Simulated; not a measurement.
# Ga3Au3La3, HSE06: a self-consistent calculation at fixed positions

Program: an electronic-structure code (development build), plane waves with its own PAW datasets. The cell is a known structure type with other elements put in, at an estimated volume. It was generated, and needn't be a real material.

## Input

Lengths are in Å, energies in eV and positions fractional. Keys for the starting density, mixing and convergence are left out.

```yaml
crystal:
  lattice:
    - [7.647304, 0.0, 0.0]
    - [-3.823652, 6.622764, 0.0]
    - [0.0, 0.0, 4.62339]
  atoms:
    - { symbol: Ga, position: [0.3333, 0.6667, 0.5] }
    - { symbol: Ga, position: [0.6667, 0.3333, 0.5] }
    - { symbol: Ga, position: [0.0, 0.0, 0.0] }
    - { symbol: Au, position: [0.2415, 0.0, 0.5] }
    - { symbol: Au, position: [0.7585, 0.7585, 0.5] }
    - { symbol: Au, position: [0.0, 0.2415, 0.5] }
    - { symbol: La, position: [0.57829, 0.0, 0.0] }
    - { symbol: La, position: [0.42171, 0.42171, 0.0] }
    - { symbol: La, position: [0.0, 0.57829, 0.0] }
kpoints:
  mp_grid: { grid: [2, 2, 2], shift: [0, 0, 0] }
magnetization:
  spin_polarized: false
scf:
  occupations: { method: fermi_dirac, width: 0.0955 }
hamiltonian:
  pseudopotentials: { kind: paw }
  xc: hse06
basis:
  ecutwfc: 420
```

## Result

The hybrid ran on the mesh above. Its free energy and density were then corrected to a 3×3×4 mesh, by adding the change that a PBE run showed between the two meshes.

- Free energy: -69576.4874 eV per cell, -7730.7208 eV per atom (its zero depends on the PAW datasets)
- Valence electrons: 129
- k-points at the start of the run: 6
- Spin: not polarised

Electrons near each atom are the smooth valence density's integral over a sphere (radii in Å: Ga 1.40, Au 1.40, La 1.40). The spheres may overlap, only waves up to 11 Å⁻¹ are summed, and the values aren't ionic charges.

| Atom | Electrons |
|---|---|
| Ga 1 | 11.93 |
| Ga 2 | 11.93 |
| Ga 3 | 11.80 |
| Au 4 | 17.74 |
| Au 5 | 17.74 |
| Au 6 | 17.74 |
| La 7 | 8.10 |
| La 8 | 8.10 |
| La 9 | 8.10 |

Long-wave Fourier components of the smooth valence density, as the integral over the cell of the density times exp(-iG·r), in electrons:

| h k l | d, Å | Re | Im |
|---|---|---|---|
| 0 1 0 | 6.623 | 12.3 | 0.00 |
| 1 0 0 | 6.623 | 12.3 | 0.00 |
| 1 -1 0 | 6.623 | 12.3 | 0.00 |
| 0 0 1 | 4.623 | -36.8 | 0.00 |
| 1 1 0 | 3.824 | 11.6 | -16.7 |
| 1 -2 0 | 3.824 | 11.6 | -16.7 |
| 2 -1 0 | 3.824 | 11.6 | 16.7 |
| 0 1 1 | 3.791 | 0.69 | 0.00 |
| 0 1 -1 | 3.791 | 0.69 | 0.00 |
| 1 0 1 | 3.791 | 0.69 | 0.00 |
| 1 0 -1 | 3.791 | 0.69 | 0.00 |
| 1 -1 1 | 3.791 | 0.70 | 0.00 |
| 1 -1 -1 | 3.791 | 0.70 | 0.00 |
| 0 2 0 | 3.311 | -3.16 | 0.00 |

This state isn't known to be the ground state.
